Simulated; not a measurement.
# La6Ga8P2, r2SCAN: a self-consistent calculation at fixed positions

Program: an electronic-structure code (development build), plane waves with its own PAW datasets. The cell is a known structure type with other elements put in, at an estimated volume. It was generated, and needn't be a real material.

## Input

Lengths are in Å, energies in eV and positions fractional. Keys for the starting density, mixing and convergence are left out.

```yaml
crystal:
  lattice:
    - [-4.056561, 4.056561, 5.624391]
    - [4.056561, -4.056561, 5.624391]
    - [4.056561, 4.056561, -5.624391]
  atoms:
    - { symbol: La, position: [0.25, 0.25, 0.0] }
    - { symbol: La, position: [0.75, 0.75, 0.0] }
    - { symbol: La, position: [0.66103, 0.83897, 0.5] }
    - { symbol: La, position: [0.83897, 0.33897, 0.17794] }
    - { symbol: La, position: [0.33897, 0.16103, 0.5] }
    - { symbol: La, position: [0.16103, 0.66103, 0.82206] }
    - { symbol: Ga, position: [0.34241, 0.55607, 0.5] }
    - { symbol: Ga, position: [0.55607, 0.05607, 0.21366] }
    - { symbol: Ga, position: [0.05607, 0.84241, 0.5] }
    - { symbol: Ga, position: [0.84241, 0.34241, 0.78634] }
    - { symbol: Ga, position: [0.15759, 0.65759, 0.21366] }
    - { symbol: Ga, position: [0.94393, 0.15759, 0.5] }
    - { symbol: Ga, position: [0.44393, 0.94393, 0.78634] }
    - { symbol: Ga, position: [0.65759, 0.44393, 0.5] }
    - { symbol: P, position: [0.0, 0.0, 0.0] }
    - { symbol: P, position: [0.5, 0.5, 0.0] }
kpoints:
  mp_grid: { grid: [3, 3, 3], shift: [0.5, 0.5, 0.5] }
magnetization:
  spin_polarized: false
scf:
  occupations: { method: fermi_dirac }
  lower_state_search: "off"
hamiltonian:
  pseudopotentials: { kind: paw }
  xc: r2scan
basis:
  ecutwfc: 500
```

## Result

- Free energy: -69444.0980 eV per cell, -4340.2561 eV per atom (its zero depends on the PAW datasets)
- Energy extrapolated to zero smearing: -69443.9773 eV per cell
- Valence electrons: 180
- k-points at the start of the run: 6
- Spin: not polarised

Electrons near each atom are the smooth valence density's integral over a sphere (radii in Å: La 1.40, Ga 1.40, P 1.39). The spheres may overlap, only waves up to 11 Å⁻¹ are summed, and the values aren't ionic charges.

| Atom | Electrons |
|---|---|
| La 1 | 8.36 |
| La 2 | 8.36 |
| La 3 | 8.20 |
| La 4 | 8.20 |
| La 5 | 8.20 |
| La 6 | 8.20 |
| Ga 7 | 12.14 |
| Ga 8 | 12.14 |
| Ga 9 | 12.14 |
| Ga 10 | 12.14 |
| Ga 11 | 12.14 |
| Ga 12 | 12.14 |
| Ga 13 | 12.14 |
| Ga 14 | 12.14 |
| P 15 | 4.57 |
| P 16 | 4.57 |

Long-wave Fourier components of the smooth valence density, as its integral over the cell times exp(-iG·r), in electrons:

| h k l | d, Å | Re | Im |
|---|---|---|---|
| 0 0 1 | 5.737 | -20.9 | 0.00 |
| 1 -1 0 | 5.737 | -20.9 | 0.00 |
| 1 1 -1 | 5.624 | -50.8 | 0.00 |
| 1 -1 1 | 4.057 | -11.5 | 0.00 |
| 1 -1 -1 | 4.057 | -11.5 | 0.00 |
| 0 2 -1 | 4.016 | 13.3 | 0.00 |
| 1 1 0 | 4.016 | 13.3 | 0.00 |
| 1 1 -2 | 4.016 | 13.3 | 0.00 |
| 2 0 -1 | 4.016 | 13.3 | 0.00 |
| 0 1 1 | 3.453 | 3.84 | 0.00 |
| 0 1 -2 | 3.453 | -3.84 | 0.00 |
| 1 0 1 | 3.453 | -3.84 | 0.00 |
| 1 0 -2 | 3.453 | 3.84 | 0.00 |
| 1 -2 0 | 3.453 | -3.84 | 0.00 |

This state isn't known to be the ground state.
